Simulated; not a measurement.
# NaZn4P3, PBE: a self-consistent calculation at fixed positions

Program: an electronic-structure code (development build), plane waves with its own PAW datasets. The cell is a known structure type with other elements put in, then strained and with its atoms displaced. It was generated, and needn't be a real material.

## Input

Lengths are in Å, energies in eV and positions fractional. Keys for the starting density, mixing and convergence are left out.

```yaml
crystal:
  lattice:
    - [4.02388, -0.005097, -0.005132]
    - [-2.016354, 3.475193, 0.008208]
    - [-0.011513, -2.296742, 11.127805]
  atoms:
    - { symbol: Na, position: [0.50419, 0.013881, 0.489046] }
    - { symbol: Zn, position: [0.347121, 0.626766, 0.901519] }
    - { symbol: Zn, position: [0.653, 0.373393, 0.090374] }
    - { symbol: Zn, position: [0.043102, 0.146188, 0.255821] }
    - { symbol: Zn, position: [0.936351, 0.818515, 0.771475] }
    - { symbol: P, position: [0.23361, 0.461997, 0.689801] }
    - { symbol: P, position: [0.761339, 0.560727, 0.289556] }
    - { symbol: P, position: [0.993933, 0.012279, 0.017924] }
kpoints:
  mp_grid: { grid: [5, 5, 2], shift: [0.5, 0.0, 0.0] }
magnetization:
  spin_polarized: false
scf:
  occupations: { method: fermi_dirac }
  lower_state_search: "off"
hamiltonian:
  pseudopotentials: { kind: paw }
  xc: pbe
basis:
  ecutwfc: 420
```

## Result

- Free energy: -17031.1040 eV per cell, -2128.8880 eV per atom (its zero depends on the PAW datasets)
- Energy extrapolated to zero smearing: -17031.1002 eV per cell
- Valence electrons: 72
- k-points at the start of the run: 26
- Spin: not polarised

Electrons near each atom are the smooth valence density's integral over a sphere (radii in Å: Na 1.40, Zn 1.40, P 1.39). The spheres may overlap, only waves up to 11 Å⁻¹ are summed, and the values aren't ionic charges.

| Atom | Electrons |
|---|---|
| Na 1 | 8.16 |
| Zn 2 | 11.26 |
| Zn 3 | 11.49 |
| Zn 4 | 11.50 |
| Zn 5 | 11.31 |
| P 6 | 4.51 |
| P 7 | 4.83 |
| P 8 | 4.64 |

Long-wave Fourier components of the smooth valence density, as its integral over the cell times exp(-iG·r), in electrons:

| h k l | d, Å | Re | Im |
|---|---|---|---|
| 0 0 1 | 11.132 | 13.4 | -0.90 |
| 0 0 2 | 5.566 | -7.58 | 3.44 |
| 0 0 3 | 3.711 | -6.74 | -1.14 |
| 1 -1 0 | 3.468 | 6.97 | -0.75 |
| 1 0 0 | 3.459 | 2.46 | 1.45 |
| 0 1 -1 | 3.453 | 7.78 | 4.28 |
| 1 -1 1 | 3.409 | 4.04 | -1.72 |
| 1 0 -1 | 3.405 | -5.35 | 1.34 |
| 0 1 0 | 3.402 | 1.45 | 0.60 |
| 1 -1 -1 | 3.221 | 8.91 | -0.07 |
| 1 0 1 | 3.210 | 7.52 | 0.54 |
| 0 1 -2 | 3.203 | 12.3 | -4.44 |
| 1 0 -2 | 3.086 | -34.5 | -1.42 |
| 0 1 1 | 3.085 | -33.5 | -0.99 |

This state isn't known to be the ground state.
